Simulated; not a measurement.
# V2Rh5Ni, PBEsol: a self-consistent calculation at fixed positions

Program: an electronic-structure code (development build), plane waves with its own PAW datasets. The cell is a crystal's, with a point defect. It was generated, and needn't be a real material.

## Input

Lengths are in Å, energies in eV and positions fractional. Keys for the starting density, mixing and convergence are left out.

```yaml
crystal:
  lattice:
    - [7.680152, -0.040516, 0.014776]
    - [-0.020258, 3.827554, -0.030251]
    - [0.007388, -0.030251, 3.804521]
  atoms:
    - { symbol: V, position: [0.012392, 0.03111, 0.013251] }
    - { symbol: V, position: [0.508493, 0.961988, 0.031736] }
    - { symbol: Rh, position: [0.004354, 0.462449, 0.511291] }
    - { symbol: Rh, position: [0.492051, 0.48235, 0.486531] }
    - { symbol: Rh, position: [0.266969, 0.034489, 0.435752] }
    - { symbol: Rh, position: [0.772798, 0.948742, 0.467543] }
    - { symbol: Rh, position: [0.234617, 0.447245, 0.978931] }
    - { symbol: Ni, position: [0.753363, 0.487211, 0.006436] }
kpoints:
  mp_grid: { grid: [3, 5, 5], shift: [0.0, 0.0, 0.5] }
magnetization:
  spin_polarized: false
scf:
  occupations: { method: fermi_dirac }
  lower_state_search: "off"
hamiltonian:
  pseudopotentials: { kind: paw }
  xc: pbesol
basis:
  ecutwfc: 420
```

## Result

- Free energy: -43270.2488 eV per cell, -5408.7811 eV per atom (its zero depends on the PAW datasets)
- Energy extrapolated to zero smearing: -43270.1191 eV per cell
- Valence electrons: 129
- k-points at the start of the run: 38
- Spin: not polarised

Electrons near each atom are the smooth valence density's integral over a sphere (radii in Å: V 1.40, Rh 1.40, Ni 1.38). The spheres may overlap, only waves up to 11 Å⁻¹ are summed, and the values aren't ionic charges.

| Atom | Electrons |
|---|---|
| V 1 | 12.52 |
| V 2 | 12.28 |
| Rh 3 | 16.53 |
| Rh 4 | 16.42 |
| Rh 5 | 16.67 |
| Rh 6 | 16.34 |
| Rh 7 | 16.65 |
| Ni 8 | 17.70 |

Long-wave Fourier components of the smooth valence density, as its integral over the cell times exp(-iG·r), in electrons:

| h k l | d, Å | Re | Im |
|---|---|---|---|
| 1 0 0 | 7.680 | 2.45 | -0.08 |
| 2 0 0 | 3.840 | -7.55 | 2.49 |
| 0 1 0 | 3.827 | -8.57 | -8.02 |
| 0 0 1 | 3.804 | -2.57 | -9.40 |
| 1 -1 0 | 3.440 | 8.64 | 2.04 |
| 1 0 1 | 3.414 | 0.97 | 5.96 |
| 1 1 0 | 3.411 | -9.93 | -7.95 |
| 1 0 -1 | 3.404 | 1.18 | -0.40 |
| 2 -1 0 | 2.725 | 0.48 | 3.30 |
| 0 1 -1 | 2.720 | -6.39 | 6.68 |
| 2 0 1 | 2.708 | -7.32 | -5.76 |
| 2 0 -1 | 2.697 | -10.3 | -10.9 |
| 2 1 0 | 2.696 | -1.55 | 3.64 |
| 0 1 1 | 2.677 | -5.36 | -9.86 |

This state isn't known to be the ground state.
